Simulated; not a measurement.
# Pr2Ni4P4, PBE: a self-consistent calculation at fixed positions

Program: an electronic-structure code (development build), plane waves with its own PAW datasets. The cell is a known structure type with other elements put in, at an estimated volume. It was generated, and needn't be a real material.

## Input

Lengths are in Å, energies in eV and positions fractional. Keys for the starting density, mixing and convergence are left out.

```yaml
crystal:
  lattice:
    - [1.95627849, 5.86883548, -4.74683694]
    - [3.91255699, 0.0, 0.0]
    - [-1.95627849, 1.95627849, 4.74683694]
  atoms:
    - { symbol: Pr, position: [0.0, 0.0, 0.0], spin: 2.0 }
    - { symbol: Pr, position: [0.5, 0.0, 0.5], spin: -2.0 }
    - { symbol: Ni, position: [0.125, 0.25, 0.625], spin: 2.0 }
    - { symbol: Ni, position: [0.625, 0.25, 0.125], spin: -2.0 }
    - { symbol: Ni, position: [0.375, 0.75, 0.875], spin: 2.0 }
    - { symbol: Ni, position: [0.875, 0.75, 0.375], spin: -2.0 }
    - { symbol: P, position: [0.312, 0.376, 0.064] }
    - { symbol: P, position: [0.812, 0.376, 0.564] }
    - { symbol: P, position: [0.188, 0.624, 0.436] }
    - { symbol: P, position: [0.688, 0.624, 0.936] }
kpoints:
  mp_grid: { grid: [3, 5, 4], shift: [0.0, 0.5, 0.0] }
magnetization:
  spin_polarized: true
scf:
  occupations: { method: fermi_dirac, width: 0.0164 }
hamiltonian:
  pseudopotentials: { kind: paw }
  xc: pbe
total_charge: -2
basis:
  ecutwfc: 420
```

## Result

- Free energy: -40228.2113 eV per cell, -4022.8211 eV per atom (its zero depends on the PAW datasets)
- Energy extrapolated to zero smearing: -40228.2077 eV per cell
- Valence electrons: 120
- k-points at the start of the run: 31
- Spin: collinear
- Total spin moment of the cell: about 0.0 μB

Electrons near each atom are the smooth valence density's integral over a sphere (radii in Å: Pr 1.40, Ni 1.38, P 1.39). The spheres may overlap, only waves up to 11 Å⁻¹ are summed, and the values aren't ionic charges. The spin moments are the program's own, from other spheres that don't overlap.

| Atom | Electrons | Spin moment, μB |
|---|---|---|
| Pr 1 | 10.77 | 2.04 |
| Pr 2 | 10.77 | -2.04 |
| Ni 3 | 18.27 | 0.01 |
| Ni 4 | 18.27 | -0.01 |
| Ni 5 | 18.27 | -0.01 |
| Ni 6 | 18.27 | 0.01 |
| P 7 | 5.14 | 0.00 |
| P 8 | 5.14 | 0.00 |
| P 9 | 5.14 | 0.00 |
| P 10 | 5.14 | 0.00 |

Long-wave Fourier components of the smooth valence density, as its integral over the cell times exp(-iG·r), in electrons:

| h k l | d, Å | Re | Im |
|---|---|---|---|
| 1 0 -1 | 4.747 | -45.6 | 0.00 |
| 0 1 0 | 3.617 | 7.22 | 0.00 |
| 1 1 -1 | 3.617 | 7.21 | 0.00 |
| 2 0 0 | 3.617 | 7.24 | 0.00 |
| 1 0 1 | 3.617 | 7.23 | 0.00 |
| 1 -1 1 | 2.767 | -36.7 | 0.00 |
| 2 1 0 | 2.767 | -36.7 | 0.00 |
| 1 -1 -1 | 2.461 | 10.9 | 0.00 |
| 2 1 -2 | 2.461 | 10.9 | 0.00 |
| 3 0 -1 | 2.461 | 10.9 | 0.00 |
| 0 0 2 | 2.461 | 10.9 | 0.00 |
| 3 1 -1 | 2.390 | 55.6 | 0.00 |
| 2 -1 0 | 2.390 | 55.6 | 0.00 |
| 0 1 -2 | 2.390 | 55.6 | 0.00 |

This state isn't known to be the ground state. An open f shell has many self-consistent states, and a run often ends in a higher one.
